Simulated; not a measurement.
# Se4SnCdAu2, a composed functional: a self-consistent calculation at fixed positions

Program: an electronic-structure code (development build), plane waves with its own PAW datasets. The cell is a known structure type with other elements put in, then strained and with its atoms displaced. It was generated, and needn't be a real material.

## Input

Lengths are in Å, energies in eV and positions fractional. Keys for the starting density, mixing and convergence are left out.

```yaml
crystal:
  lattice:
    - [-0.005361, 5.81695, 0.020192]
    - [5.750928, -0.005361, -0.002563]
    - [2.875288, 2.886059, -5.677142]
  atoms:
    - { symbol: Se, position: [0.417936, 0.412412, 0.721393] }
    - { symbol: Se, position: [0.569954, 0.087871, 0.31437] }
    - { symbol: Se, position: [0.871903, 0.864451, 0.728108] }
    - { symbol: Se, position: [0.146433, 0.591168, 0.266005] }
    - { symbol: Sn, position: [0.516645, 0.512002, 0.968828] }
    - { symbol: Cd, position: [0.021789, 0.007441, 0.02131] }
    - { symbol: Au, position: [0.713216, 0.184028, 0.502216] }
    - { symbol: Au, position: [0.234102, 0.737772, 0.515635] }
kpoints:
  mp_grid: { grid: [4, 4, 3], shift: [0.5, 0.0, 0.0] }
magnetization:
  spin_polarized: false
scf:
  occupations: { method: fermi_dirac }
  lower_state_search: "off"
hamiltonian:
  pseudopotentials: { kind: paw }
  xc: { exchange: { pbe: 0.9, b88: 0.1 }, correlation: lyp }
basis:
  ecutwfc: 420
```

## Result

- Free energy: -62430.6581 eV per cell, -7803.8323 eV per atom (its zero depends on the PAW datasets)
- Energy extrapolated to zero smearing: -62430.6518 eV per cell
- Valence electrons: 136
- k-points at the start of the run: 24
- Spin: not polarised

Electrons near each atom are the smooth valence density's integral over a sphere (radii in Å: Se 1.40, Sn 1.40, Cd 1.40, Au 1.40). The spheres may overlap, only waves up to 11 Å⁻¹ are summed, and the values aren't ionic charges.

| Atom | Electrons |
|---|---|
| Se 1 | 15.44 |
| Se 2 | 15.93 |
| Se 3 | 15.51 |
| Se 4 | 15.22 |
| Sn 5 | 12.59 |
| Cd 6 | 18.70 |
| Au 7 | 18.42 |
| Au 8 | 18.30 |

Long-wave Fourier components of the smooth valence density, as its integral over the cell times exp(-iG·r), in electrons:

| h k l | d, Å | Re | Im |
|---|---|---|---|
| 0 0 1 | 5.686 | -15.3 | 2.53 |
| 1 0 0 | 5.193 | -2.81 | -3.49 |
| 1 0 1 | 5.164 | 4.98 | -5.75 |
| 0 1 1 | 5.134 | -5.80 | -5.52 |
| 0 1 0 | 5.130 | 8.57 | 4.77 |
| 1 -1 0 | 4.093 | -2.07 | 2.45 |
| 1 1 1 | 4.086 | -0.23 | -11.3 |
| 1 -1 -1 | 3.331 | 46.4 | -46.1 |
| 1 1 0 | 3.325 | 42.8 | 48.7 |
| 1 -1 1 | 3.313 | 53.3 | 39.3 |
| 1 1 2 | 3.311 | 42.8 | -42.3 |
| 1 0 -1 | 3.186 | 17.5 | 0.85 |
| 0 1 2 | 3.166 | 19.2 | -4.27 |
| 1 0 2 | 3.166 | 1.61 | -9.88 |

This state isn't known to be the ground state.
